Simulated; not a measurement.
# HgLa2In8, r2SCAN: a self-consistent calculation at fixed positions

Program: an electronic-structure code (development build), plane waves with its own PAW datasets. The cell is a known structure type with other elements put in, at an estimated volume. It was generated, and needn't be a real material.

## Input

Lengths are in Å, energies in eV and positions fractional. Keys for the starting density, mixing and convergence are left out.

```yaml
crystal:
  lattice:
    - [4.752089, 0.0, 0.0]
    - [0.0, 4.752089, 0.0]
    - [0.0, 0.0, 12.48612]
  atoms:
    - { symbol: Hg, position: [0.0, 0.0, 0.0] }
    - { symbol: La, position: [0.0, 0.0, 0.30627] }
    - { symbol: La, position: [0.0, 0.0, 0.69373] }
    - { symbol: In, position: [0.5, 0.0, 0.5] }
    - { symbol: In, position: [0.0, 0.5, 0.5] }
    - { symbol: In, position: [0.5, 0.0, 0.11788] }
    - { symbol: In, position: [0.0, 0.5, 0.11788] }
    - { symbol: In, position: [0.5, 0.0, 0.88212] }
    - { symbol: In, position: [0.0, 0.5, 0.88212] }
    - { symbol: In, position: [0.5, 0.5, 0.30368] }
    - { symbol: In, position: [0.5, 0.5, 0.69632] }
kpoints:
  mp_grid: { grid: [4, 4, 2], shift: [0.0, 0.0, 0.5] }
magnetization:
  spin_polarized: false
scf:
  occupations: { method: gaussian, width: 0.0393 }
  lower_state_search: "off"
hamiltonian:
  pseudopotentials: { kind: paw }
  xc: r2scan
basis:
  ecutwfc: 500
```

## Result

- Free energy: -71255.5668 eV per cell, -6477.7788 eV per atom (its zero depends on the PAW datasets)
- Energy extrapolated to zero smearing: -71255.5641 eV per cell
- Valence electrons: 146
- k-points at the start of the run: 6
- Spin: not polarised

Electrons near each atom are the smooth valence density's integral over a sphere (radii in Å: Hg 1.40, La 1.40, In 1.40). The spheres may overlap, only waves up to 11 Å⁻¹ are summed, and the values aren't ionic charges.

| Atom | Electrons |
|---|---|
| Hg 1 | 18.92 |
| La 2 | 8.24 |
| La 3 | 8.24 |
| In 4 | 11.44 |
| In 5 | 11.44 |
| In 6 | 11.53 |
| In 7 | 11.53 |
| In 8 | 11.53 |
| In 9 | 11.53 |
| In 10 | 11.44 |
| In 11 | 11.44 |

Long-wave Fourier components of the smooth valence density, as its integral over the cell times exp(-iG·r), in electrons:

| h k l | d, Å | Re | Im |
|---|---|---|---|
| 0 0 1 | 12.486 | 15.9 | 0.00 |
| 0 0 2 | 6.243 | 13.8 | 0.00 |
| 0 1 0 | 4.752 | 9.96 | 0.00 |
| 1 0 0 | 4.752 | 9.96 | 0.00 |
| 0 1 1 | 4.441 | 17.9 | 0.00 |
| 0 1 -1 | 4.441 | 17.9 | 0.00 |
| 1 0 1 | 4.441 | 17.9 | 0.00 |
| 1 0 -1 | 4.441 | 17.9 | 0.00 |
| 0 0 3 | 4.162 | 0.22 | 0.00 |
| 0 1 2 | 3.781 | 20.4 | 0.00 |
| 0 1 -2 | 3.781 | 20.4 | 0.00 |
| 1 0 2 | 3.781 | 20.4 | 0.00 |
| 1 0 -2 | 3.781 | 20.4 | 0.00 |
| 1 1 0 | 3.360 | -10.3 | 0.00 |

This state isn't known to be the ground state.
